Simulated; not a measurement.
# Fe2Cl4Tl2, a composed functional: a self-consistent calculation at fixed positions

Program: an electronic-structure code (development build), plane waves with its own PAW datasets. The cell is a known structure type with other elements put in, then strained and with its atoms displaced. It was generated, and needn't be a real material.

## Input

Lengths are in Å, energies in eV and positions fractional. Keys for the starting density, mixing and convergence are left out.

```yaml
crystal:
  lattice:
    - [6.60833, -0.005924, -0.034368]
    - [-3.309295, 5.765593, 0.011793]
    - [-0.02675, -3.847214, 5.831109]
  atoms:
    - { symbol: Fe, position: [0.40345, 0.742862, 0.082039] }
    - { symbol: Fe, position: [0.630768, 0.255397, 0.901594] }
    - { symbol: Cl, position: [0.480548, 0.00355, 0.523957] }
    - { symbol: Cl, position: [0.545003, 0.020053, 0.038465] }
    - { symbol: Cl, position: [0.034349, 0.526892, 0.996707] }
    - { symbol: Cl, position: [0.517006, 0.5203, 0.020123] }
    - { symbol: Tl, position: [0.161343, 0.262971, 0.393105] }
    - { symbol: Tl, position: [0.90265, 0.734082, 0.599343] }
kpoints:
  mp_grid: { grid: [4, 4, 3], shift: [0.5, 0.0, 0.0] }
magnetization:
  spin_polarized: false
scf:
  occupations: { method: fermi_dirac, width: 0.0382 }
  lower_state_search: "off"
hamiltonian:
  pseudopotentials: { kind: paw }
  xc: { exchange: { b88: 0.25, rpbe: 0.75 }, correlation: lyp }
basis:
  ecutwfc: 420
```

## Result

- Free energy: -36212.2215 eV per cell, -4526.5277 eV per atom (its zero depends on the PAW datasets)
- Energy extrapolated to zero smearing: -36212.2000 eV per cell
- Valence electrons: 86
- k-points at the start of the run: 24
- Spin: not polarised

Electrons near each atom are the smooth valence density's integral over a sphere (radii in Å: Fe 1.40, Cl 1.28, Tl 1.40). The spheres may overlap, only waves up to 11 Å⁻¹ are summed, and the values aren't ionic charges.

| Atom | Electrons |
|---|---|
| Fe 1 | 17.50 |
| Fe 2 | 16.33 |
| Cl 3 | 6.27 |
| Cl 4 | 7.03 |
| Cl 5 | 6.50 |
| Cl 6 | 6.81 |
| Tl 7 | 11.10 |
| Tl 8 | 11.10 |

Long-wave Fourier components of the smooth valence density, as its integral over the cell times exp(-iG·r), in electrons:

| h k l | d, Å | Re | Im |
|---|---|---|---|
| 0 0 1 | 5.827 | 18.9 | -0.27 |
| 0 1 -1 | 5.476 | -13.7 | 1.56 |
| 1 -1 0 | 5.464 | -15.7 | -0.39 |
| 1 0 0 | 5.428 | -18.7 | -0.26 |
| 1 0 -1 | 4.813 | -10.2 | 2.03 |
| 0 1 0 | 4.807 | -2.77 | 0.79 |
| 1 -1 1 | 4.779 | -3.98 | 2.07 |
| 1 -1 -1 | 3.490 | -38.3 | 9.27 |
| 0 1 -2 | 3.485 | -38.5 | 5.84 |
| 1 0 1 | 3.458 | -38.9 | 6.18 |
| 1 -2 1 | 3.324 | 39.1 | -2.94 |
| 1 1 -1 | 3.319 | 38.1 | -4.02 |
| 2 -1 0 | 3.304 | 36.5 | -10.5 |
| 1 0 -2 | 2.998 | -7.62 | -3.13 |

This state isn't known to be the ground state.
